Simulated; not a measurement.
# Pr3Ag, PBE: a self-consistent calculation at fixed positions

Program: an electronic-structure code (development build), plane waves with its own PAW datasets. The cell is a known structure type with other elements put in, then strained and with its atoms displaced. It was generated, and needn't be a real material.

## Input

Lengths are in Å, energies in eV and positions fractional. Keys for the starting density, mixing and convergence are left out.

```yaml
crystal:
  lattice:
    - [5.130424, -0.073905, -0.080741]
    - [-0.073905, 5.157883, 0.003023]
    - [-0.076171, 0.002852, 4.643014]
  atoms:
    - { symbol: Pr, position: [0.000671, 0.485583, 0.50396] }
    - { symbol: Pr, position: [0.481417, 0.943306, 0.491837] }
    - { symbol: Ag, position: [0.034923, 0.048543, 0.959558] }
    - { symbol: Pr, position: [0.545222, 0.511929, 0.939339] }
kpoints:
  mp_grid: { grid: [4, 4, 4], shift: [0.5, 0.5, 0.0] }
magnetization:
  spin_polarized: false
scf:
  occupations: { method: fermi_dirac }
  lower_state_search: "off"
hamiltonian:
  pseudopotentials: { kind: paw }
  xc: pbe
basis:
  ecutwfc: 420
```

## Result

- Free energy: -28392.4599 eV per cell, -7098.1150 eV per atom (its zero depends on the PAW datasets)
- Energy extrapolated to zero smearing: -28391.8655 eV per cell
- Valence electrons: 58
- k-points at the start of the run: 32
- Spin: not polarised

Electrons near each atom are the smooth valence density's integral over a sphere (radii in Å: Pr 1.40, Ag 1.40). The spheres may overlap, only waves up to 11 Å⁻¹ are summed, and the values aren't ionic charges.

| Atom | Electrons |
|---|---|
| Pr 1 | 10.48 |
| Pr 2 | 10.48 |
| Ag 3 | 18.00 |
| Pr 4 | 10.54 |

Long-wave Fourier components of the smooth valence density, as its integral over the cell times exp(-iG·r), in electrons:

| h k l | d, Å | Re | Im |
|---|---|---|---|
| 0 1 0 | 5.156 | 5.63 | -1.74 |
| 1 0 0 | 5.127 | 6.99 | -2.05 |
| 0 0 1 | 4.641 | 5.94 | 7.13 |
| 1 -1 0 | 3.689 | 7.28 | 2.16 |
| 1 1 0 | 3.584 | 5.72 | -13.4 |
| 1 0 -1 | 3.497 | 7.19 | -1.89 |
| 0 1 1 | 3.450 | 8.07 | -4.97 |
| 0 1 -1 | 3.449 | 6.15 | -5.66 |
| 1 0 1 | 3.387 | 7.20 | 1.06 |
| 1 -1 -1 | 2.921 | 27.0 | -6.96 |
| 1 1 -1 | 2.868 | 22.3 | -9.34 |
| 1 -1 1 | 2.855 | 26.7 | 3.33 |
| 1 1 1 | 2.807 | 25.9 | -0.22 |
| 0 2 0 | 2.578 | 21.0 | -3.45 |

This state isn't known to be the ground state.
